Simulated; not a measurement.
# Ho2Cs2Se6Zn2, BLYP: a self-consistent calculation at fixed positions

Program: an electronic-structure code (development build), plane waves with its own PAW datasets. The cell matches entry 4317673 of the Crystallography Open Database, at 0.993 times its volume per atom.

## Input

Lengths are in Å, energies in eV and positions fractional. Keys for the starting density, mixing and convergence are left out.

```yaml
crystal:
  lattice:
    - [4.117301, 0.0, 0.0]
    - [2.05865, -7.887461, 0.0]
    - [0.0, 0.0, -10.870471]
  atoms:
    - { symbol: Ho, position: [0.0, 0.0, 0.0] }
    - { symbol: Ho, position: [0.0, 0.0, 0.5] }
    - { symbol: Cs, position: [0.74104, 0.51792, 0.75] }
    - { symbol: Cs, position: [0.25896, 0.48208, 0.25] }
    - { symbol: Se, position: [0.38157, 0.23686, 0.94264] }
    - { symbol: Se, position: [0.61843, 0.76314, 0.44264] }
    - { symbol: Se, position: [0.61843, 0.76314, 0.05736] }
    - { symbol: Se, position: [0.38157, 0.23686, 0.55736] }
    - { symbol: Se, position: [0.05452, 0.89096, 0.75] }
    - { symbol: Se, position: [0.94548, 0.10904, 0.25] }
    - { symbol: Zn, position: [0.45965, 0.0807, 0.75] }
    - { symbol: Zn, position: [0.54035, 0.9193, 0.25] }
kpoints:
  mp_grid: { grid: [5, 3, 2], shift: [0.0, 0.0, 0.0] }
magnetization:
  spin_polarized: false
scf:
  occupations: { method: gaussian, width: 0.0111 }
  lower_state_search: "off"
hamiltonian:
  pseudopotentials: { kind: paw }
  xc: blyp
basis:
  ecutwfc: 420
```

## Result

- Free energy: -73610.9466 eV per cell, -6134.2456 eV per atom (its zero depends on the PAW datasets)
- Energy extrapolated to zero smearing: -73610.9425 eV per cell
- Valence electrons: 180
- k-points at the start of the run: 16
- Spin: not polarised

Electrons near each atom are the smooth valence density's integral over a sphere (radii in Å: Ho 1.40, Cs 1.40, Se 1.40, Zn 1.40). The spheres may overlap, only waves up to 11 Å⁻¹ are summed, and the values aren't ionic charges.

| Atom | Electrons |
|---|---|
| Ho 1 | 18.92 |
| Ho 2 | 18.92 |
| Cs 3 | 6.68 |
| Cs 4 | 6.68 |
| Se 5 | 15.10 |
| Se 6 | 15.10 |
| Se 7 | 15.10 |
| Se 8 | 15.10 |
| Se 9 | 15.14 |
| Se 10 | 15.14 |
| Zn 11 | 11.37 |
| Zn 12 | 11.37 |

Long-wave Fourier components of the smooth valence density, as its integral over the cell times exp(-iG·r), in electrons:

| h k l | d, Å | Re | Im |
|---|---|---|---|
| 0 1 0 | 7.888 | 71.8 | 0.00 |
| 0 1 1 | 6.384 | 11.1 | 0.00 |
| 0 1 -1 | 6.384 | -11.1 | 0.00 |
| 0 0 2 | 5.435 | 16.7 | 0.00 |
| 0 1 2 | 4.476 | 9.05 | 0.00 |
| 0 1 -2 | 4.476 | 9.05 | 0.00 |
| 1 0 0 | 3.984 | -0.81 | 0.00 |
| 1 1 0 | 3.984 | -0.81 | 0.00 |
| 0 2 0 | 3.944 | 5.47 | 0.00 |
| 1 0 1 | 3.741 | 16.3 | 0.00 |
| 1 0 -1 | 3.741 | -16.3 | 0.00 |
| 1 1 1 | 3.741 | -16.3 | 0.00 |
| 1 1 -1 | 3.741 | 16.3 | 0.00 |
| 0 2 1 | 3.707 | -3.66 | 0.00 |

This state isn't known to be the ground state.
